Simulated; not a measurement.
# Li2Ba4Os2O12, PBE: a self-consistent calculation at fixed positions

Program: an electronic-structure code (development build), plane waves with its own PAW datasets. The cell is strained, with displaced atoms. It was generated, and needn't be a real material.

## Input

Lengths are in Å, energies in eV and positions fractional. Keys for the starting density, mixing and convergence are left out.

```yaml
crystal:
  lattice:
    - [-4.262358, 8.218117, 4.245732]
    - [4.05475, -0.039219, 4.116561]
    - [4.035013, 4.005127, -0.019483]
  atoms:
    - { symbol: Li, position: [0.256645, 0.766391, 0.51448] }
    - { symbol: Li, position: [0.763434, 0.278166, 0.486418] }
    - { symbol: Ba, position: [0.130756, 0.372524, 0.253371] }
    - { symbol: Ba, position: [0.624551, 0.859999, 0.255465] }
    - { symbol: Ba, position: [0.379625, 0.137868, 0.725822] }
    - { symbol: Ba, position: [0.88925, 0.635843, 0.739123] }
    - { symbol: Os, position: [0.006501, 0.002816, 0.994191] }
    - { symbol: Os, position: [0.481135, 0.47654, 0.013559] }
    - { symbol: O, position: [0.387143, 0.646546, 0.215902] }
    - { symbol: O, position: [0.883475, 0.126262, 0.248672] }
    - { symbol: O, position: [0.112567, 0.892904, 0.275878] }
    - { symbol: O, position: [0.627362, 0.405917, 0.192533] }
    - { symbol: O, position: [0.115135, 0.885191, 0.749408] }
    - { symbol: O, position: [0.610162, 0.413094, 0.781756] }
    - { symbol: O, position: [0.364773, 0.591105, 0.783784] }
    - { symbol: O, position: [0.866821, 0.138365, 0.722933] }
    - { symbol: O, position: [0.135601, 0.320023, 0.817039] }
    - { symbol: O, position: [0.607842, 0.872227, 0.783907] }
    - { symbol: O, position: [0.380632, 0.127219, 0.251225] }
    - { symbol: O, position: [0.87385, 0.610856, 0.262352] }
kpoints:
  mp_grid: { grid: [2, 4, 4], shift: [0.0, 0.0, 0.5] }
magnetization:
  spin_polarized: false
scf:
  occupations: { method: gaussian, width: 0.0409 }
  lower_state_search: "off"
hamiltonian:
  pseudopotentials: { kind: paw }
  xc: pbe
basis:
  ecutwfc: 420
```

## Result

- Free energy: -53793.3854 eV per cell, -2689.6693 eV per atom (its zero depends on the PAW datasets)
- Energy extrapolated to zero smearing: -53793.3797 eV per cell
- Valence electrons: 150
- k-points at the start of the run: 16
- Spin: not polarised

Electrons near each atom are the smooth valence density's integral over a sphere (radii in Å: Li 1.40, Ba 1.40, Os 1.40, O 0.95). The spheres may overlap, only waves up to 11 Å⁻¹ are summed, and the values aren't ionic charges.

| Atom | Electrons |
|---|---|
| Li 1 | 3.27 |
| Li 2 | 3.77 |
| Ba 3 | 7.40 |
| Ba 4 | 7.37 |
| Ba 5 | 7.40 |
| Ba 6 | 7.39 |
| Os 7 | 15.08 |
| Os 8 | 15.97 |
| O 9 | 5.64 |
| O 10 | 5.56 |
| O 11 | 5.60 |
| O 12 | 5.62 |
| O 13 | 5.65 |
| O 14 | 5.73 |
| O 15 | 5.70 |
| O 16 | 5.52 |
| O 17 | 5.67 |
| O 18 | 5.56 |
| O 19 | 5.69 |
| O 20 | 5.56 |

Long-wave Fourier components of the smooth valence density, as its integral over the cell times exp(-iG·r), in electrons:

| h k l | d, Å | Re | Im |
|---|---|---|---|
| 1 0 0 | 9.680 | -0.24 | -3.12 |
| 0 1 0 | 4.969 | -0.62 | -2.71 |
| 0 1 1 | 4.880 | -4.05 | -1.23 |
| 1 0 1 | 4.871 | -2.86 | -1.80 |
| 2 0 0 | 4.840 | 23.9 | 2.60 |
| 1 -1 0 | 4.741 | 26.2 | -0.94 |
| 0 0 1 | 4.708 | 24.2 | -1.05 |
| 1 1 1 | 4.679 | 18.1 | 2.54 |
| 1 1 0 | 4.158 | 25.3 | -2.06 |
| 1 -1 -1 | 4.095 | 26.5 | 2.17 |
| 2 0 1 | 4.065 | 25.5 | -4.29 |
| 1 0 -1 | 3.795 | -5.41 | -2.72 |
| 2 -1 0 | 3.784 | 0.21 | -5.48 |
| 2 1 1 | 3.760 | -3.03 | -2.49 |

This state isn't known to be the ground state.
